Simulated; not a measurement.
# PdHgCl6Cs2, PBE: a self-consistent calculation at fixed positions

Program: an electronic-structure code (development build), plane waves with its own PAW datasets. The cell is strained, with displaced atoms. It was generated, and needn't be a real material.

## Input

Lengths are in Å, energies in eV and positions fractional. Keys for the starting density, mixing and convergence are left out.

```yaml
crystal:
  lattice:
    - [-0.031312, 7.679408, -0.059933]
    - [7.372765, -0.031312, 0.028165]
    - [3.650122, 3.867893, -5.570977]
  atoms:
    - { symbol: Pd, position: [0.978769, 0.950431, 0.04489] }
    - { symbol: Hg, position: [0.495391, 0.468738, 0.012823] }
    - { symbol: Cl, position: [0.269087, 0.289987, 0.43474] }
    - { symbol: Cl, position: [0.699769, 0.691695, 0.605653] }
    - { symbol: Cs, position: [0.730399, 0.252994, 0.507605] }
    - { symbol: Cs, position: [0.268384, 0.772037, 0.484886] }
    - { symbol: Cl, position: [0.237726, 0.262864, 0.950164] }
    - { symbol: Cl, position: [0.203279, 0.793963, 0.000769] }
    - { symbol: Cl, position: [0.794037, 0.796555, 0.986872] }
    - { symbol: Cl, position: [0.780057, 0.179572, 0.010965] }
kpoints:
  mp_grid: { grid: [3, 3, 3], shift: [0.0, 0.5, 0.5] }
magnetization:
  spin_polarized: false
scf:
  occupations: { method: fermi_dirac }
  lower_state_search: "off"
hamiltonian:
  pseudopotentials: { kind: paw }
  xc: pbe
basis:
  ecutwfc: 420
```

## Result

- Free energy: -38615.4388 eV per cell, -3861.5439 eV per atom (its zero depends on the PAW datasets)
- Energy extrapolated to zero smearing: -38615.4384 eV per cell
- Valence electrons: 98
- k-points at the start of the run: 14
- Spin: not polarised

Electrons near each atom are the smooth valence density's integral over a sphere (radii in Å: Pd 1.40, Hg 1.40, Cl 1.28, Cs 1.40). The spheres may overlap, only waves up to 11 Å⁻¹ are summed, and the values aren't ionic charges.

| Atom | Electrons |
|---|---|
| Pd 1 | 17.72 |
| Hg 2 | 18.60 |
| Cl 3 | 6.21 |
| Cl 4 | 6.26 |
| Cs 5 | 6.67 |
| Cs 6 | 6.68 |
| Cl 7 | 6.18 |
| Cl 8 | 6.45 |
| Cl 9 | 6.34 |
| Cl 10 | 6.26 |

Long-wave Fourier components of the smooth valence density, as its integral over the cell times exp(-iG·r), in electrons:

| h k l | d, Å | Re | Im |
|---|---|---|---|
| 1 0 1 | 6.363 | 1.94 | -0.94 |
| 1 0 0 | 6.271 | -0.85 | 1.25 |
| 0 1 0 | 6.164 | 0.62 | 1.26 |
| 0 1 1 | 6.122 | 2.53 | -1.18 |
| 0 0 1 | 5.554 | 32.6 | -2.91 |
| 1 -1 0 | 5.340 | 32.9 | -4.80 |
| 1 1 1 | 5.296 | 31.9 | 7.91 |
| 1 -1 1 | 3.881 | 29.1 | -4.95 |
| 1 1 2 | 3.844 | 30.2 | -0.47 |
| 2 0 1 | 3.839 | 29.7 | -0.18 |
| 1 1 0 | 3.823 | 27.7 | 11.0 |
| 1 -1 -1 | 3.819 | 29.8 | -1.82 |
| 0 2 1 | 3.686 | 28.1 | 8.22 |
| 1 0 2 | 3.356 | 9.74 | -3.49 |

This state isn't known to be the ground state.
